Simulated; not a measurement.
# BaTiO3, PBE0: a self-consistent calculation at fixed positions

Program: an electronic-structure code (development build), plane waves with its own PAW datasets. The cell matches entry 9014627 of the Crystallography Open Database, at 1.013 times its volume per atom.

## Input

Lengths are in Å, energies in eV and positions fractional. Keys for the starting density, mixing and convergence are left out.

```yaml
crystal:
  lattice:
    - [-3.99767941, 0.0, 0.0]
    - [0.0, -2.84766617, 2.85740779]
    - [0.0, 2.84766617, 2.85740779]
  atoms:
    - { symbol: Ba, position: [0.0, 0.0, 0.0], spin: 0.0 }
    - { symbol: Ti, position: [0.5, 0.5143, 0.5143], spin: 1.0 }
    - { symbol: O, position: [0.0, 0.489, 0.489], spin: 0.0 }
    - { symbol: O, position: [0.5, 0.99223, 0.50443], spin: 0.0 }
    - { symbol: O, position: [0.5, 0.50443, 0.99223], spin: 0.0 }
kpoints:
  mp_grid: { grid: [3, 3, 3], shift: [0, 0, 0] }
magnetization:
  spin_polarized: true
scf:
  occupations: { method: fermi_dirac }
hamiltonian:
  pseudopotentials: { kind: paw }
  xc: pbe0
basis:
  ecutwfc: 420
```

## Result

The hybrid ran on the mesh above. Its free energy and density were then corrected to a 5×5×5 mesh, by adding the change that a PBE run showed between the two meshes.

- Free energy: -10162.9284 eV per cell, -2032.5857 eV per atom (its zero depends on the PAW datasets)
- Valence electrons: 40
- k-points at the start of the run: 8
- Spin: collinear, with every site's spin moment under 0.01 μB

Electrons near each atom are the smooth valence density's integral over a sphere (radii in Å: Ba 1.40, Ti 1.40, O 0.95). The spheres may overlap, only waves up to 11 Å⁻¹ are summed, and the values aren't ionic charges.

| Atom | Electrons |
|---|---|
| Ba 1 | 7.42 |
| Ti 2 | 11.57 |
| O 3 | 5.74 |
| O 4 | 5.74 |
| O 5 | 5.74 |

Long-wave Fourier components of the smooth valence density, as its integral over the cell times exp(-iG·r), in electrons:

| h k l | d, Å | Re | Im |
|---|---|---|---|
| 0 0 1 | 4.034 | -8.45 | 0.83 |
| 0 1 0 | 4.034 | -8.45 | 0.83 |
| 1 0 0 | 3.998 | -8.47 | 0.00 |
| 0 1 1 | 2.857 | 5.35 | -0.83 |
| 0 1 -1 | 2.848 | 5.50 | 0.00 |
| 1 0 1 | 2.840 | 5.43 | -1.27 |
| 1 0 -1 | 2.840 | 5.43 | 1.27 |
| 1 1 0 | 2.840 | 5.43 | -1.27 |
| 1 -1 0 | 2.840 | 5.43 | 1.27 |
| 1 1 1 | 2.325 | 7.28 | 1.70 |
| 1 -1 -1 | 2.325 | 7.28 | -1.70 |
| 1 1 -1 | 2.319 | 7.18 | 0.00 |
| 1 -1 1 | 2.319 | 7.18 | 0.00 |
| 0 0 2 | 2.017 | 14.9 | -0.28 |

This state isn't known to be the ground state. A hybrid can settle in a wrong state on a partly filled d or f shell, so these values are doubtful.
